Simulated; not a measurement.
# Mg2Na2As2, r2SCAN: a self-consistent calculation at fixed positions

Program: an electronic-structure code (development build), plane waves with its own PAW datasets. The cell is a known structure type with other elements put in, at an estimated volume. It was generated, and needn't be a real material.

## Input

Lengths are in Å, energies in eV and positions fractional. Keys for the starting density, mixing and convergence are left out.

```yaml
crystal:
  lattice:
    - [4.437836, 0.0, 0.0]
    - [0.0, 4.437836, 0.0]
    - [0.0, 0.0, 7.286712]
  atoms:
    - { symbol: Mg, position: [0.0, 0.0, 0.0] }
    - { symbol: Mg, position: [0.5, 0.5, 0.0] }
    - { symbol: Na, position: [0.5, 0.0, 0.63839] }
    - { symbol: Na, position: [0.0, 0.5, 0.36161] }
    - { symbol: As, position: [0.5, 0.0, 0.22429] }
    - { symbol: As, position: [0.0, 0.5, 0.77571] }
kpoints:
  mp_grid: { grid: [4, 4, 3], shift: [0.0, 0.0, 0.0] }
magnetization:
  spin_polarized: false
scf:
  occupations: { method: fermi_dirac }
  lower_state_search: "off"
hamiltonian:
  pseudopotentials: { kind: paw }
  xc: r2scan
basis:
  ecutwfc: 500
```

## Result

- Free energy: -16563.8179 eV per cell, -2760.6363 eV per atom (its zero depends on the PAW datasets)
- Energy extrapolated to zero smearing: -16563.8178 eV per cell
- Valence electrons: 68
- k-points at the start of the run: 12
- Spin: not polarised

Electrons near each atom are the smooth valence density's integral over a sphere (radii in Å: Mg 1.40, Na 1.40, As 1.40). The spheres may overlap, only waves up to 11 Å⁻¹ are summed, and the values aren't ionic charges.

| Atom | Electrons |
|---|---|
| Mg 1 | 8.93 |
| Mg 2 | 8.93 |
| Na 3 | 8.20 |
| Na 4 | 8.20 |
| As 5 | 14.11 |
| As 6 | 14.11 |

Long-wave Fourier components of the smooth valence density, as its integral over the cell times exp(-iG·r), in electrons:

| h k l | d, Å | Re | Im |
|---|---|---|---|
| 0 0 1 | 7.287 | 12.1 | 0.00 |
| 0 1 1 | 3.790 | 0.00 | -12.0 |
| 0 1 -1 | 3.790 | 0.00 | 12.0 |
| 1 0 1 | 3.790 | 0.00 | 12.0 |
| 1 0 -1 | 3.790 | 0.00 | -12.0 |
| 0 0 2 | 3.643 | -8.72 | 0.00 |
| 1 1 0 | 3.138 | -19.9 | 0.00 |
| 1 -1 0 | 3.138 | -19.9 | 0.00 |
| 1 1 1 | 2.882 | 19.2 | 0.00 |
| 1 1 -1 | 2.882 | 19.2 | 0.00 |
| 1 -1 1 | 2.882 | 19.2 | 0.00 |
| 1 -1 -1 | 2.882 | 19.2 | 0.00 |
| 0 1 2 | 2.816 | 0.00 | -19.0 |
| 0 1 -2 | 2.816 | 0.00 | 19.0 |

This state isn't known to be the ground state.
